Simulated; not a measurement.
# Co4Hf2, PBE with spin-orbit coupling: a self-consistent calculation at fixed positions

Program: an electronic-structure code (development build), plane waves with its own PAW datasets. The cell is a known structure type with other elements put in, at an estimated volume. It was generated, and needn't be a real material.

## Input

Lengths are in Å, energies in eV and positions fractional. Keys for the starting density, mixing and convergence are left out.

```yaml
crystal:
  lattice:
    - [0.0, 3.483263, 3.483263]
    - [3.483263, 0.0, 3.483263]
    - [3.483263, 3.483263, 0.0]
  atoms:
    - { symbol: Co, position: [0.625, 0.625, 0.625], spin: 3, spin_axis: [0.53452, 0.80178, 0.26726] }
    - { symbol: Co, position: [0.125, 0.625, 0.625], spin: 3, spin_axis: [-0.8165, -0.40825, 0.40825] }
    - { symbol: Co, position: [0.625, 0.625, 0.125], spin: 3, spin_axis: [0.53452, 0.80178, 0.26726] }
    - { symbol: Co, position: [0.625, 0.125, 0.625], spin: 3, spin_axis: [-0.8165, -0.40825, 0.40825] }
    - { symbol: Hf, position: [0.0, 0.0, 0.0] }
    - { symbol: Hf, position: [0.25, 0.25, 0.25] }
kpoints:
  mp_grid: { grid: [5, 5, 5], shift: [0.0, 0.0, 0.0] }
magnetization:
  noncollinear: true
  spin_orbit: true
scf:
  occupations: { method: fermi_dirac }
hamiltonian:
  pseudopotentials: { kind: paw_fr }
  xc: pbe
basis:
  ecutwfc: 420
```

## Result

- Free energy: -51987.8955 eV per cell, -8664.6493 eV per atom (its zero depends on the PAW datasets)
- Energy extrapolated to zero smearing: -51987.7686 eV per cell
- Valence electrons: 120
- k-points at the start of the run: 63
- Spin: spinor wavefunctions
- Total spin moment of the cell: about (-0.9, 1.3, 2.2) μB

Electrons near each atom are the smooth valence density's integral over a sphere (radii in Å: Co 1.39, Hf 1.40). The spheres may overlap, only waves up to 11 Å⁻¹ are summed, and the values aren't ionic charges. The spin moments are the program's own, under a smooth weight round each atom that overlaps its neighbours', so an atom can show some of a neighbour's spin and they needn't add up to the total.

| Atom | Electrons | Spin moment (x, y, z), μB |
|---|---|---|
| Co 1 | 17.03 | -0.27, 0.38, 0.65 |
| Co 2 | 17.03 | -0.27, 0.38, 0.65 |
| Co 3 | 17.03 | -0.27, 0.38, 0.65 |
| Co 4 | 17.03 | -0.27, 0.38, 0.65 |
| Hf 5 | 23.92 | 0.04, -0.06, -0.10 |
| Hf 6 | 23.92 | 0.04, -0.06, -0.10 |

Long-wave Fourier components of the smooth valence density, as its integral over the cell times exp(-iG·r), in electrons:

| h k l | d, Å | Re | Im |
|---|---|---|---|
| 0 0 1 | 4.022 | 0.20 | -0.20 |
| 0 1 0 | 4.022 | 0.20 | -0.20 |
| 1 0 0 | 4.022 | 0.20 | -0.20 |
| 1 1 1 | 4.022 | 0.20 | 0.20 |
| 0 1 -1 | 2.463 | 29.8 | 0.00 |
| 1 0 -1 | 2.463 | 29.8 | 0.00 |
| 1 1 2 | 2.463 | 29.8 | 0.00 |
| 1 -1 0 | 2.463 | 29.8 | 0.00 |
| 1 2 1 | 2.463 | 29.8 | 0.00 |
| 2 1 1 | 2.463 | 29.8 | 0.00 |
| 0 1 2 | 2.100 | 26.9 | 26.9 |
| 0 2 1 | 2.100 | 26.9 | 26.9 |
| 1 0 2 | 2.100 | 26.9 | 26.9 |
| 1 1 -1 | 2.100 | 26.9 | -26.9 |

This state isn't known to be the ground state.
